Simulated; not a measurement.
# HSnTlCa, r2SCAN: a self-consistent calculation at fixed positions

Program: an electronic-structure code (development build), plane waves with its own PAW datasets. The cell is a known structure type with other elements put in, at an estimated volume, with no exact symmetry. It was generated, and needn't be a real material.

## Input

Lengths are in Å, energies in eV and positions fractional. Keys for the starting density, mixing and convergence are left out.

```yaml
crystal:
  lattice:
    - [2.30897552, 3.94583792, -0.05448677]
    - [-2.29126343, 3.93561169, -0.02285193]
    - [-0.0358387, -0.05058448, 5.20105087]
  atoms:
    - { symbol: H, position: [0.669584, 0.667768, 0.964294] }
    - { symbol: Sn, position: [0.345013, 0.318751, 0.446577] }
    - { symbol: Tl, position: [0.656388, 0.68382, 0.624443] }
    - { symbol: Ca, position: [0.018165, 0.990537, 0.996668] }
kpoints:
  mp_grid: { grid: [5, 5, 4], shift: [0.0, 0.0, 0.0] }
magnetization:
  spin_polarized: false
scf:
  occupations: { method: tetrahedron }
  lower_state_search: "off"
hamiltonian:
  pseudopotentials: { kind: paw }
  xc: r2scan
basis:
  ecutwfc: 500
```

## Result

- Free energy: -19335.3537 eV per cell, -4833.8384 eV per atom (its zero depends on the PAW datasets)
- Valence electrons: 38
- k-points at the start of the run: 51
- Spin: not polarised

Electrons near each atom are the smooth valence density's integral over a sphere (radii in Å: H 0.66, Sn 1.40, Tl 1.40, Ca 1.40). The spheres may overlap, only waves up to 11 Å⁻¹ are summed, and the values aren't ionic charges.

| Atom | Electrons |
|---|---|
| H 1 | 0.67 |
| Sn 2 | 12.35 |
| Tl 3 | 11.59 |
| Ca 4 | 8.30 |

Long-wave Fourier components of the smooth valence density, as its integral over the cell times exp(-iG·r), in electrons:

| h k l | d, Å | Re | Im |
|---|---|---|---|
| 0 0 1 | 5.200 | -9.49 | 3.84 |
| 1 0 0 | 3.980 | -4.33 | -1.01 |
| 0 1 0 | 3.965 | -1.55 | 0.08 |
| 1 1 0 | 3.940 | -3.70 | 0.07 |
| 1 0 -1 | 3.194 | 19.7 | 3.50 |
| 1 1 -1 | 3.170 | 5.42 | -2.21 |
| 0 1 1 | 3.156 | 3.42 | 2.70 |
| 0 1 -1 | 3.150 | 18.3 | 4.31 |
| 1 0 1 | 3.128 | 5.97 | 1.10 |
| 1 1 1 | 3.111 | 18.9 | -4.59 |
| 0 0 2 | 2.600 | 11.1 | -0.99 |
| 1 -1 0 | 2.300 | 15.7 | -0.93 |
| 2 1 0 | 2.285 | 15.7 | -0.97 |
| 1 2 0 | 2.277 | 15.6 | -0.04 |

This state isn't known to be the ground state.
